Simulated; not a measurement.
# V3GeO8, a composed functional: a self-consistent calculation at fixed positions

Program: an electronic-structure code (development build), plane waves with its own PAW datasets. The cell is a known structure type with other elements put in, at an estimated volume. It was generated, and needn't be a real material.

## Input

Lengths are in Å, energies in eV and positions fractional. Keys for the starting density, mixing and convergence are left out.

```yaml
crystal:
  lattice:
    - [0.0, 4.86884144, 0.0]
    - [4.86884144, 0.0, 0.0]
    - [2.43442072, 2.43442072, -5.0838288]
  atoms:
    - { symbol: V, position: [0.5, 0.5, 0.0] }
    - { symbol: V, position: [0.75, 0.25, 0.5] }
    - { symbol: V, position: [0.25, 0.75, 0.5] }
    - { symbol: Ge, position: [0.0, 0.0, 0.0] }
    - { symbol: O, position: [0.5414, 0.5414, 0.318] }
    - { symbol: O, position: [0.4586, 0.8594, 0.682] }
    - { symbol: O, position: [0.1406, 0.1406, 0.318] }
    - { symbol: O, position: [0.8594, 0.4586, 0.682] }
    - { symbol: O, position: [0.3074, 0.3074, 0.8192] }
    - { symbol: O, position: [0.6926, 0.1266, 0.1808] }
    - { symbol: O, position: [0.8734, 0.8734, 0.8192] }
    - { symbol: O, position: [0.1266, 0.6926, 0.1808] }
kpoints:
  mp_grid: { grid: [4, 4, 4], shift: [0.0, 0.0, 0.5] }
magnetization:
  spin_polarized: false
scf:
  occupations: { method: fermi_dirac, width: 0.1485 }
  lower_state_search: "off"
hamiltonian:
  pseudopotentials: { kind: paw }
  xc:
    exchange: { pbe: { weight: 1.0, kappa: 0.531, mu: 0.189 } }
    correlation: pbe
basis:
  ecutwfc: 420
```

## Result

- Free energy: -17488.6745 eV per cell, -1457.3895 eV per atom (its zero depends on the PAW datasets)
- Energy extrapolated to zero smearing: -17488.3007 eV per cell
- Valence electrons: 101
- k-points at the start of the run: 11
- Spin: not polarised

Electrons near each atom are the smooth valence density's integral over a sphere (radii in Å: V 1.40, Ge 1.40, O 0.95). The spheres may overlap, only waves up to 11 Å⁻¹ are summed, and the values aren't ionic charges.

| Atom | Electrons |
|---|---|
| V 1 | 12.19 |
| V 2 | 12.44 |
| V 3 | 12.44 |
| Ge 4 | 15.00 |
| O 5 | 5.64 |
| O 6 | 5.64 |
| O 7 | 5.64 |
| O 8 | 5.64 |
| O 9 | 5.71 |
| O 10 | 5.71 |
| O 11 | 5.71 |
| O 12 | 5.71 |

Long-wave Fourier components of the smooth valence density, as its integral over the cell times exp(-iG·r), in electrons:

| h k l | d, Å | Re | Im |
|---|---|---|---|
| 0 0 1 | 5.084 | 1.28 | 0.00 |
| 0 1 0 | 4.391 | 1.34 | 0.00 |
| 0 1 1 | 4.391 | 1.34 | 0.00 |
| 1 0 0 | 4.391 | 1.34 | 0.00 |
| 1 0 1 | 4.391 | 1.34 | 0.00 |
| 1 1 1 | 3.443 | 3.87 | 0.00 |
| 1 -1 0 | 3.443 | 3.87 | 0.00 |
| 1 1 0 | 2.851 | 32.4 | 0.82 |
| 1 1 2 | 2.851 | 32.4 | -0.82 |
| 1 -1 1 | 2.851 | 32.4 | 0.82 |
| 1 -1 -1 | 2.851 | 32.4 | -0.82 |
| 0 1 2 | 2.782 | 6.04 | 0.00 |
| 0 1 -1 | 2.782 | 6.04 | 0.00 |
| 1 0 2 | 2.782 | 6.04 | 0.00 |

This state isn't known to be the ground state.
